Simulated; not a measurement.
# BaIn3Ga2S8, PBE: a self-consistent calculation at fixed positions

Program: an electronic-structure code (development build), plane waves with its own PAW datasets. The cell is a known structure type with other elements put in, then strained and with its atoms displaced. It was generated, and needn't be a real material.

## Input

Lengths are in Å, energies in eV and positions fractional. Keys for the starting density, mixing and convergence are left out.

```yaml
crystal:
  lattice:
    - [3.831874, 6.692594, -0.022091]
    - [-3.882223, 6.721663, -0.026891]
    - [0.003866, -0.022774, 6.250133]
  atoms:
    - { symbol: Ba, position: [0.96304, 0.008204, 0.493462] }
    - { symbol: In, position: [0.519146, 0.52802, 0.976594] }
    - { symbol: In, position: [0.99524, 0.516554, 0.050891] }
    - { symbol: In, position: [0.468759, 0.034405, 0.939734] }
    - { symbol: Ga, position: [0.626881, 0.664337, 0.589389] }
    - { symbol: Ga, position: [0.300854, 0.354011, 0.427241] }
    - { symbol: S, position: [0.716091, 0.666248, 0.279035] }
    - { symbol: S, position: [0.3607, 0.31697, 0.764361] }
    - { symbol: S, position: [0.828698, 0.360005, 0.74141] }
    - { symbol: S, position: [0.857753, 0.819638, 0.813838] }
    - { symbol: S, position: [0.39033, 0.840244, 0.780336] }
    - { symbol: S, position: [0.14315, 0.637195, 0.231809] }
    - { symbol: S, position: [0.628048, 0.200919, 0.197165] }
    - { symbol: S, position: [0.168166, 0.208992, 0.218692] }
kpoints:
  mp_grid: { grid: [3, 3, 3], shift: [0.5, 0.5, 0.5] }
magnetization:
  spin_polarized: false
scf:
  occupations: { method: fermi_dirac }
  lower_state_search: "off"
hamiltonian:
  pseudopotentials: { kind: paw }
  xc: pbe
basis:
  ecutwfc: 420
```

## Result

- Free energy: -37529.8314 eV per cell, -2680.7022 eV per atom (its zero depends on the PAW datasets)
- Energy extrapolated to zero smearing: -37529.7685 eV per cell
- Valence electrons: 123
- k-points at the start of the run: 14
- Spin: not polarised

Electrons near each atom are the smooth valence density's integral over a sphere (radii in Å: Ba 1.40, In 1.40, Ga 1.40, S 1.32). The spheres may overlap, only waves up to 11 Å⁻¹ are summed, and the values aren't ionic charges.

| Atom | Electrons |
|---|---|
| Ba 1 | 7.44 |
| In 2 | 11.51 |
| In 3 | 11.97 |
| In 4 | 11.88 |
| Ga 5 | 12.69 |
| Ga 6 | 12.35 |
| S 7 | 5.58 |
| S 8 | 5.61 |
| S 9 | 5.41 |
| S 10 | 5.34 |
| S 11 | 5.88 |
| S 12 | 5.66 |
| S 13 | 5.32 |
| S 14 | 5.50 |

Long-wave Fourier components of the smooth valence density, as its integral over the cell times exp(-iG·r), in electrons:

| h k l | d, Å | Re | Im |
|---|---|---|---|
| 0 1 0 | 6.709 | -20.4 | -0.12 |
| 1 1 0 | 6.707 | -19.8 | -0.42 |
| 1 0 0 | 6.665 | -15.9 | 0.30 |
| 0 0 1 | 6.250 | 9.54 | 2.85 |
| 1 1 -1 | 4.589 | -20.2 | -2.91 |
| 0 1 -1 | 4.584 | 5.23 | -6.49 |
| 1 0 -1 | 4.565 | 2.98 | 13.5 |
| 0 1 1 | 4.562 | -12.4 | 7.47 |
| 1 1 1 | 4.556 | 5.48 | 4.34 |
| 1 0 1 | 4.553 | -14.7 | -12.8 |
| 1 2 0 | 3.881 | 17.4 | 5.34 |
| 1 -1 0 | 3.857 | 16.1 | -0.43 |
| 2 1 0 | 3.856 | 14.9 | 17.2 |
| 0 2 0 | 3.354 | 6.83 | -6.02 |

This state isn't known to be the ground state.
